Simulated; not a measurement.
# Au2Rb2I6, PBE: a self-consistent calculation at fixed positions

Program: an electronic-structure code (development build), plane waves with its own PAW datasets. The cell is strained, with displaced atoms. It was generated, and needn't be a real material.

## Input

Lengths are in Å, energies in eV and positions fractional. Keys for the starting density, mixing and convergence are left out.

```yaml
crystal:
  lattice:
    - [3.35633, 3.872838, 5.868981]
    - [3.346632, -3.859956, 5.865864]
    - [8.734322, 0.010668, -0.035187]
  atoms:
    - { symbol: Au, position: [0.998112, 0.004499, 0.971576] }
    - { symbol: Au, position: [0.540393, 0.490789, 0.471905] }
    - { symbol: Rb, position: [0.772744, 0.694912, 0.77535] }
    - { symbol: Rb, position: [0.253831, 0.302462, 0.262055] }
    - { symbol: I, position: [0.288853, 0.863393, 0.14738] }
    - { symbol: I, position: [0.20658, 0.785413, 0.787617] }
    - { symbol: I, position: [0.713082, 0.237477, 0.795704] }
    - { symbol: I, position: [0.774879, 0.282652, 0.205067] }
    - { symbol: I, position: [0.748871, 0.746547, 0.347971] }
    - { symbol: I, position: [0.246446, 0.328913, 0.656236] }
kpoints:
  mp_grid: { grid: [3, 3, 3], shift: [0.0, 0.5, 0.5] }
magnetization:
  spin_polarized: false
scf:
  occupations: { method: gaussian, width: 0.069 }
  lower_state_search: "off"
hamiltonian:
  pseudopotentials: { kind: paw }
  xc: pbe
basis:
  ecutwfc: 420
```

## Result

- Free energy: -77916.2256 eV per cell, -7791.6226 eV per atom (its zero depends on the PAW datasets)
- Energy extrapolated to zero smearing: -77916.2256 eV per cell
- Valence electrons: 158
- k-points at the start of the run: 14
- Spin: not polarised

Electrons near each atom are the smooth valence density's integral over a sphere (radii in Å: Au 1.40, Rb 1.40, I 1.40). The spheres may overlap, only waves up to 11 Å⁻¹ are summed, and the values aren't ionic charges.

| Atom | Electrons |
|---|---|
| Au 1 | 18.00 |
| Au 2 | 17.72 |
| Rb 3 | 7.45 |
| Rb 4 | 7.44 |
| I 5 | 15.06 |
| I 6 | 15.28 |
| I 7 | 15.08 |
| I 8 | 15.08 |
| I 9 | 15.07 |
| I 10 | 15.11 |

Long-wave Fourier components of the smooth valence density, as the integral over the cell of the density times exp(-iG·r), in electrons:

| h k l | d, Å | Re | Im |
|---|---|---|---|
| 0 0 1 | 7.602 | 4.66 | 2.83 |
| 1 0 0 | 6.464 | 0.87 | 4.76 |
| 0 1 0 | 6.459 | -1.10 | -3.31 |
| 1 1 1 | 6.430 | 9.74 | 0.41 |
| 1 1 0 | 5.881 | 42.2 | -8.15 |
| 1 0 1 | 5.758 | 43.8 | 2.13 |
| 0 1 1 | 5.743 | 46.7 | 2.28 |
| 0 1 -1 | 4.375 | 33.3 | 2.48 |
| 1 0 -1 | 4.372 | 14.7 | -13.4 |
| 1 1 2 | 4.301 | 4.77 | 1.89 |
| 2 1 1 | 3.895 | 16.9 | 2.38 |
| 1 2 1 | 3.888 | 10.6 | 11.0 |
| 1 -1 0 | 3.866 | 14.0 | -12.6 |
| 1 1 -1 | 3.828 | 44.6 | -13.8 |

This state isn't known to be the ground state.
